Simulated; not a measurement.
# Ho2Cs2Se6Zn2, PBE: a self-consistent calculation at fixed positions

Program: an electronic-structure code (development build), plane waves with its own PAW datasets. The cell matches entry 4317673 of the Crystallography Open Database, at 0.990 times its volume per atom.

## Input

Lengths are in Å, energies in eV and positions fractional. Keys for the starting density, mixing and convergence are left out.

```yaml
crystal:
  lattice:
    - [4.113139, 0.0, 0.0]
    - [2.056569, -7.879489, 0.0]
    - [0.0, 0.0, -10.859484]
  atoms:
    - { symbol: Ho, position: [0.0, 0.0, 0.0] }
    - { symbol: Ho, position: [0.0, 0.0, 0.5] }
    - { symbol: Cs, position: [0.74104, 0.51792, 0.75] }
    - { symbol: Cs, position: [0.25896, 0.48208, 0.25] }
    - { symbol: Se, position: [0.38157, 0.23686, 0.94264] }
    - { symbol: Se, position: [0.61843, 0.76314, 0.44264] }
    - { symbol: Se, position: [0.61843, 0.76314, 0.05736] }
    - { symbol: Se, position: [0.38157, 0.23686, 0.55736] }
    - { symbol: Se, position: [0.05452, 0.89096, 0.75] }
    - { symbol: Se, position: [0.94548, 0.10904, 0.25] }
    - { symbol: Zn, position: [0.45965, 0.0807, 0.75] }
    - { symbol: Zn, position: [0.54035, 0.9193, 0.25] }
kpoints:
  mp_grid: { grid: [5, 3, 2], shift: [0.0, 0.0, 0.5] }
magnetization:
  spin_polarized: false
scf:
  occupations: { method: fermi_dirac }
  lower_state_search: "off"
hamiltonian:
  pseudopotentials: { kind: paw }
  xc: pbe
basis:
  ecutwfc: 420
```

## Result

- Free energy: -73443.8767 eV per cell, -6120.3231 eV per atom (its zero depends on the PAW datasets)
- Energy extrapolated to zero smearing: -73443.1701 eV per cell
- Valence electrons: 180
- k-points at the start of the run: 8
- Spin: not polarised

Electrons near each atom are the smooth valence density's integral over a sphere (radii in Å: Ho 1.40, Cs 1.40, Se 1.40, Zn 1.40). The spheres may overlap, only waves up to 11 Å⁻¹ are summed, and the values aren't ionic charges.

| Atom | Electrons |
|---|---|
| Ho 1 | 18.90 |
| Ho 2 | 18.90 |
| Cs 3 | 6.68 |
| Cs 4 | 6.68 |
| Se 5 | 15.08 |
| Se 6 | 15.08 |
| Se 7 | 15.08 |
| Se 8 | 15.08 |
| Se 9 | 15.11 |
| Se 10 | 15.11 |
| Zn 11 | 11.36 |
| Zn 12 | 11.36 |

Long-wave Fourier components of the smooth valence density, as its integral over the cell times exp(-iG·r), in electrons:

| h k l | d, Å | Re | Im |
|---|---|---|---|
| 0 1 0 | 7.880 | 71.8 | 0.00 |
| 0 1 1 | 6.378 | 11.1 | 0.00 |
| 0 1 -1 | 6.378 | -11.1 | 0.00 |
| 0 0 2 | 5.430 | 16.6 | 0.00 |
| 0 1 2 | 4.471 | 9.09 | 0.00 |
| 0 1 -2 | 4.471 | 9.09 | 0.00 |
| 1 0 0 | 3.980 | -0.79 | 0.00 |
| 1 1 0 | 3.980 | -0.79 | 0.00 |
| 0 2 0 | 3.940 | 5.53 | 0.00 |
| 1 0 1 | 3.737 | 16.2 | 0.00 |
| 1 0 -1 | 3.737 | -16.2 | 0.00 |
| 1 1 1 | 3.737 | -16.2 | 0.00 |
| 1 1 -1 | 3.737 | 16.2 | 0.00 |
| 0 2 1 | 3.704 | -3.65 | 0.00 |

This state isn't known to be the ground state.
